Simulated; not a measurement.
# Co2N2, PBEsol with spin-orbit coupling: a self-consistent calculation at fixed positions

Program: an electronic-structure code (development build), plane waves with its own PAW datasets. The cell is a known structure type with other elements put in, at an estimated volume. It was generated, and needn't be a real material.

## Input

Lengths are in Å, energies in eV and positions fractional. Keys for the starting density, mixing and convergence are left out.

```yaml
crystal:
  lattice:
    - [2.048622, 4.097244, 2.048622]
    - [2.048622, 0.0, 2.048622]
    - [-2.048622, 0.0, 2.048622]
  atoms:
    - { symbol: Co, position: [0.0, 0.0, 0.0], spin: 3, spin_axis: [-0.70711, 0.0, 0.70711] }
    - { symbol: Co, position: [0.5, 0.0, 0.5], spin: 3, spin_axis: [-0.70711, 0.0, 0.70711] }
    - { symbol: "N", position: [0.0, 0.5, 0.5] }
    - { symbol: "N", position: [0.5, 0.5, 0.0] }
kpoints:
  mp_grid: { grid: [5, 7, 6], shift: [0.0, 0.5, 0.5] }
magnetization:
  noncollinear: true
  spin_orbit: true
scf:
  occupations: { method: fermi_dirac }
hamiltonian:
  pseudopotentials: { kind: paw_fr }
  xc: pbesol
basis:
  ecutwfc: 420
```

## Result

- Free energy: -10941.8259 eV per cell, -2735.4565 eV per atom (its zero depends on the PAW datasets)
- Energy extrapolated to zero smearing: -10941.7354 eV per cell
- Valence electrons: 44
- k-points at the start of the run: 54
- Spin: spinor wavefunctions
- Total spin moment of the cell: about (-0.7, 0.0, 0.7) μB

Electrons near each atom are the smooth valence density's integral over a sphere (radii in Å: Co 1.39, N 1.02). The spheres may overlap, only waves up to 11 Å⁻¹ are summed, and the values aren't ionic charges. The spin moments are the program's own, under a smooth weight round each atom that overlaps its neighbours', so an atom can show some of a neighbour's spin and they needn't add up to the total.

| Atom | Electrons | Spin moment (x, y, z), μB |
|---|---|---|
| Co 1 | 17.23 | -0.30, 0.00, 0.30 |
| Co 2 | 17.23 | -0.30, 0.00, 0.30 |
| N 3 | 4.87 | -0.09, 0.00, 0.09 |
| N 4 | 4.87 | -0.09, 0.00, 0.09 |

Long-wave Fourier components of the smooth valence density, as its integral over the cell times exp(-iG·r), in electrons:

| h k l | d, Å | Re | Im |
|---|---|---|---|
| 0 1 0 | 2.365 | 16.6 | 0.00 |
| 1 0 1 | 2.365 | 16.6 | 0.00 |
| 1 0 -1 | 2.365 | 16.6 | 0.00 |
| 2 1 0 | 2.365 | 16.6 | 0.00 |
| 1 1 1 | 2.049 | 23.6 | 0.00 |
| 1 1 -1 | 2.049 | 23.6 | 0.00 |
| 2 0 0 | 2.049 | 23.6 | 0.00 |
| 0 0 2 | 1.449 | 15.3 | 0.00 |
| 1 -1 1 | 1.449 | 15.4 | 0.00 |
| 1 -1 -1 | 1.449 | 15.4 | 0.00 |
| 2 2 0 | 1.449 | 15.3 | 0.00 |
| 3 1 1 | 1.449 | 15.4 | 0.00 |
| 3 1 -1 | 1.449 | 15.4 | 0.00 |
| 0 1 2 | 1.235 | 9.63 | 0.00 |

This state isn't known to be the ground state.
